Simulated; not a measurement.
# La2Br3, a composed functional: a self-consistent calculation at fixed positions

Program: an electronic-structure code (development build), plane waves with its own PAW datasets. The cell is a known structure type with other elements put in, then strained and with its atoms displaced. It was generated, and needn't be a real material.

## Input

Lengths are in Å, energies in eV and positions fractional. Keys for the starting density, mixing and convergence are left out.

```yaml
crystal:
  lattice:
    - [4.894101, 0.003013, -0.004666]
    - [-2.444441, 4.226489, -0.002599]
    - [-0.007267, -0.008869, 7.629582]
  atoms:
    - { symbol: La, position: [0.337974, 0.65214, 0.250896] }
    - { symbol: La, position: [0.684533, 0.33415, 0.751175] }
    - { symbol: Br, position: [0.249029, 0.257023, 0.997444] }
    - { symbol: Br, position: [0.738492, 0.98728, 0.003128] }
    - { symbol: Br, position: [0.985507, 0.741046, 0.999814] }
kpoints:
  mp_grid: { grid: [4, 4, 3], shift: [0.5, 0.5, 0.0] }
magnetization:
  spin_polarized: false
scf:
  occupations: { method: fermi_dirac }
  lower_state_search: "off"
hamiltonian:
  pseudopotentials: { kind: paw }
  xc:
    exchange: { pbe: { weight: 1.0, kappa: 0.672, mu: 0.1344 } }
    correlation: pbe
basis:
  ecutwfc: 420
```

## Result

- Free energy: -20518.9066 eV per cell, -4103.7813 eV per atom (its zero depends on the PAW datasets)
- Energy extrapolated to zero smearing: -20518.8095 eV per cell
- Valence electrons: 43
- k-points at the start of the run: 24
- Spin: not polarised

Electrons near each atom are the smooth valence density's integral over a sphere (radii in Å: La 1.40, Br 1.40). The spheres may overlap, only waves up to 11 Å⁻¹ are summed, and the values aren't ionic charges.

| Atom | Electrons |
|---|---|
| La 1 | 8.39 |
| La 2 | 8.38 |
| Br 3 | 6.98 |
| Br 4 | 7.10 |
| Br 5 | 7.06 |

Long-wave Fourier components of the smooth valence density, as its integral over the cell times exp(-iG·r), in electrons:

| h k l | d, Å | Re | Im |
|---|---|---|---|
| 0 0 1 | 7.630 | 18.2 | -0.01 |
| 1 0 0 | 4.238 | -1.75 | 0.80 |
| 1 -1 0 | 4.234 | -1.60 | 0.93 |
| 0 1 0 | 4.228 | -2.88 | 0.05 |
| 0 0 2 | 3.815 | 0.88 | 0.12 |
| 1 0 -1 | 3.709 | 12.8 | -0.30 |
| 1 -1 -1 | 3.703 | -5.70 | 1.17 |
| 0 1 -1 | 3.702 | -5.96 | -0.07 |
| 1 -1 1 | 3.701 | 13.2 | -0.86 |
| 1 0 1 | 3.700 | -6.12 | 1.10 |
| 0 1 1 | 3.695 | 12.3 | 0.53 |
| 1 0 -2 | 2.839 | 5.73 | -0.05 |
| 0 1 -2 | 2.836 | 5.85 | 0.52 |
| 1 -1 -2 | 2.835 | 5.83 | -0.30 |

This state isn't known to be the ground state.
